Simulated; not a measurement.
# Si2, r2SCAN: a self-consistent calculation at fixed positions

Program: an electronic-structure code (development build), plane waves with its own PAW datasets. The system is an isolated atom, molecule or cluster in a periodic box.

## Input

Lengths are in Å, energies in eV and positions fractional. Keys for the starting density, mixing and convergence are left out.

```yaml
crystal:
  lattice:
    - [11.675921, 0.0, 0.0]
    - [0.0, 11.675921, 0.0]
    - [0.0, 0.0, 11.675921]
  atoms:
    - { symbol: Si, position: [0.5, 0.5, 0.408349982], spin: 1.0 }
    - { symbol: Si, position: [0.5, 0.5, 0.591650018], spin: 1.0 }
kpoints:
  mp_grid: { grid: [1, 1, 1], shift: [0.0, 0.0, 0.0] }
magnetization:
  spin_polarized: true
scf:
  occupations: { method: fermi_dirac }
hamiltonian:
  pseudopotentials: { kind: paw }
  xc: r2scan
basis:
  ecutwfc: 500
```

## Result

- Free energy: -1272.1391 eV per cell, -636.0696 eV per atom (its zero depends on the PAW datasets)
- Energy extrapolated to zero smearing: -1272.1181 eV per cell
- Valence electrons: 8
- k-points at the start of the run: 1 (the crystal's symmetry wasn't imposed)
- Spin: collinear
- Total spin moment of the cell: about 2.0 μB

Electrons near each atom are the smooth valence density's integral over a sphere (radii in Å: Si 1.40). The spheres may overlap, only waves up to 11 Å⁻¹ are summed, and the values aren't ionic charges. The spin moments are the program's own, from other spheres that don't overlap.

| Atom | Electrons | Spin moment, μB |
|---|---|---|
| Si 1 | 2.95 | 0.26 |
| Si 2 | 2.95 | 0.26 |

Long-wave Fourier components of the smooth valence density, as its integral over the cell times exp(-iG·r), in electrons:

| h k l | d, Å | Re | Im |
|---|---|---|---|
| 0 0 1 | 11.676 | -6.19 | 0.00 |
| 0 1 0 | 11.676 | -7.29 | 0.00 |
| 1 0 0 | 11.676 | -7.29 | 0.00 |
| 0 1 1 | 8.256 | 5.64 | 0.00 |
| 0 1 -1 | 8.256 | 5.64 | 0.00 |
| 1 0 1 | 8.256 | 5.64 | 0.00 |
| 1 0 -1 | 8.256 | 5.64 | 0.00 |
| 1 1 0 | 8.256 | 6.54 | 0.00 |
| 1 -1 0 | 8.256 | 6.75 | 0.00 |
| 1 1 1 | 6.741 | -5.06 | 0.00 |
| 1 1 -1 | 6.741 | -5.06 | 0.00 |
| 1 -1 1 | 6.741 | -5.23 | 0.00 |
| 1 -1 -1 | 6.741 | -5.23 | 0.00 |
| 0 0 2 | 5.838 | 2.48 | 0.00 |

This state isn't known to be the ground state.
